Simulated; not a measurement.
# RhHo, PBE: a self-consistent calculation at fixed positions

Program: an electronic-structure code (development build), plane waves with its own PAW datasets. The cell is a known structure type with other elements put in, at an estimated volume. It was generated, and needn't be a real material.

## Input

Lengths are in Å, energies in eV and positions fractional. Keys for the starting density, mixing and convergence are left out.

```yaml
crystal:
  lattice:
    - [0.0, 2.598, 2.598]
    - [2.598, 0.0, 2.598]
    - [2.598, 2.598, 0.0]
  atoms:
    - { symbol: Rh, position: [0.5, 0.5, 0.5] }
    - { symbol: Ho, position: [0.0, 0.0, 0.0] }
kpoints:
  mp_grid: { grid: [6, 6, 6], shift: [0.0, 0.0, 0.0] }
magnetization:
  spin_polarized: true
  magnetic_field: 58.93
scf:
  occupations: { method: fermi_dirac }
hamiltonian:
  pseudopotentials: { kind: paw }
  xc: pbe
basis:
  ecutwfc: 420
```

## Result

- Free energy: -17722.2862 eV per cell, -8861.1431 eV per atom (its zero depends on the PAW datasets)
- Energy extrapolated to zero smearing: -17722.2510 eV per cell
- Valence electrons: 38
- k-points at the start of the run: 112 (the crystal's symmetry wasn't imposed)
- Spin: collinear
- Total spin moment of the cell: about 3.9 μB

Electrons near each atom are the smooth valence density's integral over a sphere (radii in Å: Rh 1.40, Ho 1.40). The spheres may overlap, only waves up to 11 Å⁻¹ are summed, and the values aren't ionic charges. The spin moments are the program's own, from other spheres that don't overlap.

| Atom | Electrons | Spin moment, μB |
|---|---|---|
| Rh 1 | 16.71 | 0.12 |
| Ho 2 | 19.40 | 3.77 |

Long-wave Fourier components of the smooth valence density, as its integral over the cell times exp(-iG·r), in electrons:

| h k l | d, Å | Re | Im |
|---|---|---|---|
| 0 1 0 | 3.000 | 2.71 | 0.00 |
| 1 0 0 | 3.000 | 2.71 | 0.00 |
| 1 1 1 | 3.000 | 2.72 | 0.00 |
| 0 0 1 | 3.000 | 2.72 | 0.00 |
| 0 1 1 | 2.598 | 21.5 | 0.00 |
| 1 0 1 | 2.598 | 21.5 | 0.00 |
| 1 1 0 | 2.598 | 21.5 | 0.00 |
| 1 -1 0 | 1.837 | 14.1 | 0.00 |
| 1 2 1 | 1.837 | 14.1 | 0.00 |
| 2 1 1 | 1.837 | 14.1 | 0.00 |
| 0 1 -1 | 1.837 | 14.1 | 0.00 |
| 1 0 -1 | 1.837 | 14.1 | 0.00 |
| 1 1 2 | 1.837 | 14.1 | 0.00 |
| 0 2 1 | 1.567 | 2.24 | 0.00 |

This state isn't known to be the ground state. An open f shell has many self-consistent states, and a run often ends in a higher one.
